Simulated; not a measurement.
# O8Cr2Zr2, r2SCAN: a self-consistent calculation at fixed positions

Program: an electronic-structure code (development build), plane waves with its own PAW datasets. The cell is a known structure type with other elements put in, then strained and with its atoms displaced. It was generated, and needn't be a real material.

## Input

Lengths are in Å, energies in eV and positions fractional. Keys for the starting density, mixing and convergence are left out.

```yaml
crystal:
  lattice:
    - [4.828475, 3.045317, -0.005219]
    - [4.77787, -2.962279, -0.079451]
    - [0.206329, -0.058635, -4.712232]
  atoms:
    - { symbol: O, position: [0.127134, 0.119466, 0.217904] }
    - { symbol: O, position: [0.87083, 0.877295, 0.775567] }
    - { symbol: Cr, position: [0.255838, 0.255304, 0.498374] }
    - { symbol: Cr, position: [0.750647, 0.743794, 0.505114] }
    - { symbol: O, position: [0.379353, 0.921007, 0.706881] }
    - { symbol: O, position: [0.089318, 0.618893, 0.292194] }
    - { symbol: O, position: [0.627368, 0.084177, 0.302477] }
    - { symbol: O, position: [0.92492, 0.377965, 0.70901] }
    - { symbol: O, position: [0.401786, 0.411418, 0.753604] }
    - { symbol: O, position: [0.591003, 0.592723, 0.244249] }
    - { symbol: Zr, position: [0.771228, 0.224842, 0.003697] }
    - { symbol: Zr, position: [0.224838, 0.775293, 0.004571] }
kpoints:
  mp_grid: { grid: [4, 4, 4], shift: [0.0, 0.5, 0.5] }
magnetization:
  spin_polarized: false
scf:
  occupations: { method: fermi_dirac }
  lower_state_search: "off"
hamiltonian:
  pseudopotentials: { kind: paw }
  xc: r2scan
basis:
  ecutwfc: 500
```

## Result

- Free energy: -19711.1822 eV per cell, -1642.5985 eV per atom (its zero depends on the PAW datasets)
- Energy extrapolated to zero smearing: -19710.9547 eV per cell
- Valence electrons: 100
- k-points at the start of the run: 32
- Spin: not polarised

Electrons near each atom are the smooth valence density's integral over a sphere (radii in Å: O 0.95, Cr 1.40, Zr 1.40). The spheres may overlap, only waves up to 11 Å⁻¹ are summed, and the values aren't ionic charges.

| Atom | Electrons |
|---|---|
| O 1 | 5.79 |
| O 2 | 5.79 |
| Cr 3 | 14.07 |
| Cr 4 | 14.08 |
| O 5 | 5.77 |
| O 6 | 5.80 |
| O 7 | 5.80 |
| O 8 | 5.77 |
| O 9 | 5.68 |
| O 10 | 5.68 |
| Zr 11 | 10.57 |
| Zr 12 | 10.65 |

Long-wave Fourier components of the smooth valence density, as its integral over the cell times exp(-iG·r), in electrons:

| h k l | d, Å | Re | Im |
|---|---|---|---|
| 1 0 0 | 5.133 | 2.40 | -0.40 |
| 0 1 0 | 5.049 | 2.19 | -0.03 |
| 1 1 0 | 4.796 | -7.60 | 0.85 |
| 0 0 1 | 4.709 | -9.58 | -0.05 |
| 0 1 1 | 3.531 | 3.47 | 0.11 |
| 1 0 1 | 3.481 | 3.15 | -0.15 |
| 1 0 -1 | 3.458 | 3.11 | -0.28 |
| 1 1 1 | 3.453 | 34.1 | -2.31 |
| 0 1 -1 | 3.362 | 2.93 | 0.07 |
| 1 1 -1 | 3.275 | 33.9 | 0.68 |
| 1 -1 0 | 3.003 | 7.63 | 0.24 |
| 2 1 0 | 2.844 | -4.27 | -0.02 |
| 1 2 0 | 2.801 | -2.98 | -0.19 |
| 2 0 0 | 2.566 | -18.8 | 0.17 |

This state isn't known to be the ground state.
